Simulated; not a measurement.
# PdRb2Br6, PBE: a self-consistent calculation at fixed positions

Program: an electronic-structure code (development build), plane waves with its own PAW datasets. The cell is a known structure type with other elements put in, at an estimated volume. It was generated, and needn't be a real material.

## Input

Lengths are in Å, energies in eV and positions fractional. Keys for the starting density, mixing and convergence are left out.

```yaml
crystal:
  lattice:
    - [0.0, 5.185348, 5.185348]
    - [5.185348, 0.0, 5.185348]
    - [5.185348, 5.185348, 0.0]
  atoms:
    - { symbol: Pd, position: [0.0, 0.0, 0.0] }
    - { symbol: Rb, position: [0.25, 0.25, 0.25] }
    - { symbol: Rb, position: [0.75, 0.75, 0.75] }
    - { symbol: Br, position: [0.76, 0.24, 0.24] }
    - { symbol: Br, position: [0.24, 0.76, 0.24] }
    - { symbol: Br, position: [0.24, 0.76, 0.76] }
    - { symbol: Br, position: [0.76, 0.24, 0.76] }
    - { symbol: Br, position: [0.24, 0.24, 0.76] }
    - { symbol: Br, position: [0.76, 0.76, 0.24] }
kpoints:
  mp_grid: { grid: [3, 3, 3], shift: [0.0, 0.0, 0.0] }
magnetization:
  spin_polarized: false
scf:
  occupations: { method: cold, width: 0.1338 }
  lower_state_search: "off"
hamiltonian:
  pseudopotentials: { kind: paw }
  xc: pbe
basis:
  ecutwfc: 420
```

## Result

- Free energy: -30215.4457 eV per cell, -3357.2717 eV per atom (its zero depends on the PAW datasets)
- Energy extrapolated to zero smearing: -30215.4457 eV per cell
- Valence electrons: 78
- k-points at the start of the run: 4
- Spin: not polarised

Electrons near each atom are the smooth valence density's integral over a sphere (radii in Å: Pd 1.40, Rb 1.40, Br 1.40). The spheres may overlap, only waves up to 11 Å⁻¹ are summed, and the values aren't ionic charges.

| Atom | Electrons |
|---|---|
| Pd 1 | 17.34 |
| Rb 2 | 7.44 |
| Rb 3 | 7.44 |
| Br 4 | 6.05 |
| Br 5 | 6.05 |
| Br 6 | 6.05 |
| Br 7 | 6.05 |
| Br 8 | 6.05 |
| Br 9 | 6.05 |

Long-wave Fourier components of the smooth valence density, as its integral over the cell times exp(-iG·r), in electrons:

| h k l | d, Å | Re | Im |
|---|---|---|---|
| 0 0 1 | 5.987 | 18.0 | 0.00 |
| 0 1 0 | 5.987 | 18.0 | 0.00 |
| 1 0 0 | 5.987 | 18.0 | 0.00 |
| 1 1 1 | 5.987 | 18.0 | 0.00 |
| 0 1 1 | 5.185 | 12.4 | 0.00 |
| 1 0 1 | 5.185 | 12.4 | 0.00 |
| 1 1 0 | 5.185 | 12.4 | 0.00 |
| 0 1 -1 | 3.667 | 15.7 | 0.00 |
| 1 0 -1 | 3.667 | 15.7 | 0.00 |
| 1 1 2 | 3.667 | 15.7 | 0.00 |
| 1 2 1 | 3.667 | 15.7 | 0.00 |
| 1 -1 0 | 3.667 | 15.7 | 0.00 |
| 2 1 1 | 3.667 | 15.7 | 0.00 |
| 0 1 2 | 3.127 | 11.5 | 0.00 |

This state isn't known to be the ground state.
